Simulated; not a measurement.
# Ge2O4, LDA: a self-consistent calculation at fixed positions

Program: an electronic-structure code (development build), plane waves with its own PAW datasets. The cell matches entry 9016492 of the Crystallography Open Database, at 0.997 times its volume per atom.

## Input

Lengths are in Å, energies in eV and positions fractional. Keys for the starting density, mixing and convergence are left out.

```yaml
crystal:
  lattice:
    - [4.40254683, 0.0, 0.0]
    - [0.0, 4.40254683, 0.0]
    - [0.0, 0.0, 2.85926764]
  atoms:
    - { symbol: Ge, position: [0.0, 0.0, 0.0] }
    - { symbol: Ge, position: [0.5, 0.5, 0.5] }
    - { symbol: O, position: [0.30604, 0.30604, 0.0] }
    - { symbol: O, position: [0.19396, 0.80604, 0.5] }
    - { symbol: O, position: [0.69396, 0.69396, 0.0] }
    - { symbol: O, position: [0.80604, 0.19396, 0.5] }
kpoints:
  mp_grid: { grid: [4, 4, 6], shift: [0.5, 0.5, 0.0] }
magnetization:
  spin_polarized: false
scf:
  occupations: { method: methfessel_paxton, width: 0.0123 }
  lower_state_search: "off"
hamiltonian:
  pseudopotentials: { kind: paw }
  xc: lda
basis:
  ecutwfc: 420
```

## Result

- Free energy: -10652.9904 eV per cell, -1775.4984 eV per atom (its zero depends on the PAW datasets)
- Energy extrapolated to zero smearing: -10652.9904 eV per cell
- Valence electrons: 52
- k-points at the start of the run: 12
- Spin: not polarised

Electrons near each atom are the smooth valence density's integral over a sphere (radii in Å: Ge 1.40, O 0.95). The spheres may overlap, only waves up to 11 Å⁻¹ are summed, and the values aren't ionic charges.

| Atom | Electrons |
|---|---|
| Ge 1 | 14.55 |
| Ge 2 | 14.55 |
| O 3 | 5.81 |
| O 4 | 5.81 |
| O 5 | 5.81 |
| O 6 | 5.81 |

Long-wave Fourier components of the smooth valence density, as its integral over the cell times exp(-iG·r), in electrons:

| h k l | d, Å | Re | Im |
|---|---|---|---|
| 1 1 0 | 3.113 | 21.4 | 0.00 |
| 1 -1 0 | 3.113 | 21.4 | 0.00 |
| 0 1 1 | 2.398 | 11.5 | 0.00 |
| 0 1 -1 | 2.398 | 11.5 | 0.00 |
| 1 0 1 | 2.398 | 11.5 | 0.00 |
| 1 0 -1 | 2.398 | 11.5 | 0.00 |
| 0 2 0 | 2.201 | 5.45 | 0.00 |
| 2 0 0 | 2.201 | 5.45 | 0.00 |
| 1 1 1 | 2.106 | -11.5 | 0.00 |
| 1 1 -1 | 2.106 | -11.5 | 0.00 |
| 1 -1 1 | 2.106 | 11.5 | 0.00 |
| 1 -1 -1 | 2.106 | 11.5 | 0.00 |
| 1 2 0 | 1.969 | 7.27 | 0.00 |
| 1 -2 0 | 1.969 | -7.27 | 0.00 |

This state isn't known to be the ground state.
